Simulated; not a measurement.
# Ba8O8, r2SCAN +U: a self-consistent calculation at fixed positions

Program: an electronic-structure code (development build), plane waves with its own PAW datasets. The cell is a crystal's, with a point defect. It was generated, and needn't be a real material.

## Input

Lengths are in Å, energies in eV and positions fractional. Keys for the starting density, mixing and convergence are left out.

```yaml
crystal:
  lattice:
    - [0.0, 5.55123465, 5.55123465]
    - [5.55123465, 0.0, 5.55123465]
    - [5.55123465, 5.55123465, 0.0]
  atoms:
    - { symbol: Ba, position: [0.0, 0.0, 0.0] }
    - { symbol: Ba, position: [0.008460316, 0.008460316, 0.491539684] }
    - { symbol: Ba, position: [0.008460316, 0.491539684, 0.008460316] }
    - { symbol: Ba, position: [0.008460316, 0.491539684, 0.491539684] }
    - { symbol: Ba, position: [0.491539684, 0.008460316, 0.008460316] }
    - { symbol: Ba, position: [0.491539684, 0.008460316, 0.491539684] }
    - { symbol: Ba, position: [0.491539684, 0.491539684, 0.008460316] }
    - { symbol: Ba, position: [0.5, 0.5, 0.5] }
    - { symbol: O, position: [0.25, 0.25, 0.25] }
    - { symbol: O, position: [0.25, 0.25, 0.75] }
    - { symbol: O, position: [0.25, 0.75, 0.25] }
    - { symbol: O, position: [0.25, 0.75, 0.75] }
    - { symbol: O, position: [0.75, 0.25, 0.25] }
    - { symbol: O, position: [0.75, 0.25, 0.75] }
    - { symbol: O, position: [0.75, 0.75, 0.25] }
    - { symbol: O, position: [0.75, 0.75, 0.75], spin: 1.0 }
kpoints:
  mp_grid: { grid: [3, 3, 3], shift: [0.0, 0.0, 0.0] }
magnetization:
  spin_polarized: true
scf:
  occupations: { method: fermi_dirac, width: 0.0892 }
hamiltonian:
  pseudopotentials: { kind: paw }
  xc: r2scan
  hubbard:
    projectors: all-electron-ortho-atomic
    sites: [{ species: O, l: p, u_eff: 7.61 }]
basis:
  ecutwfc: 500
total_charge: 1
```

## Result

- Free energy: -52282.6530 eV per cell, -3267.6658 eV per atom (its zero depends on the PAW datasets)
- Energy extrapolated to zero smearing: -52282.6530 eV per cell
- Valence electrons: 127
- k-points at the start of the run: 14 (the crystal's symmetry wasn't imposed)
- Spin: collinear
- Total spin moment of the cell: about 1.0 μB

Electrons near each atom are the smooth valence density's integral over a sphere (radii in Å: Ba 1.40, O 0.95). The spheres may overlap, only waves up to 11 Å⁻¹ are summed, and the values aren't ionic charges. The spin moments are the program's own, from other spheres that don't overlap.

| Atom | Electrons | Spin moment, μB |
|---|---|---|
| Ba 1 | 7.36 | 0.00 |
| Ba 2 | 7.35 | 0.00 |
| Ba 3 | 7.35 | 0.00 |
| Ba 4 | 7.35 | 0.01 |
| Ba 5 | 7.35 | 0.01 |
| Ba 6 | 7.35 | 0.00 |
| Ba 7 | 7.35 | 0.00 |
| Ba 8 | 7.36 | 0.00 |
| O 9 | 5.76 | 0.01 |
| O 10 | 5.71 | 0.00 |
| O 11 | 5.71 | 0.00 |
| O 12 | 5.71 | 0.00 |
| O 13 | 5.71 | 0.00 |
| O 14 | 5.71 | 0.00 |
| O 15 | 5.71 | 0.00 |
| O 16 | 5.46 | 0.93 |

Long-wave Fourier components of the smooth valence density, as its integral over the cell times exp(-iG·r), in electrons:

| h k l | d, Å | Re | Im |
|---|---|---|---|
| 0 0 1 | 6.410 | 0.00 | -2.66 |
| 0 1 0 | 6.410 | 0.00 | -2.66 |
| 1 0 0 | 6.410 | 0.00 | -2.66 |
| 1 1 1 | 6.410 | 0.00 | 2.66 |
| 0 1 1 | 5.551 | 0.33 | 0.00 |
| 1 0 1 | 5.551 | 0.47 | 0.00 |
| 1 1 0 | 5.551 | 0.47 | 0.00 |
| 0 1 -1 | 3.925 | -0.31 | 0.00 |
| 1 0 -1 | 3.925 | -0.19 | 0.00 |
| 1 1 2 | 3.925 | -0.19 | 0.00 |
| 1 2 1 | 3.925 | -0.19 | 0.00 |
| 1 -1 0 | 3.925 | -0.19 | 0.00 |
| 2 1 1 | 3.925 | -0.31 | 0.00 |
| 0 1 2 | 3.348 | 0.00 | -0.24 |

This state isn't known to be the ground state.
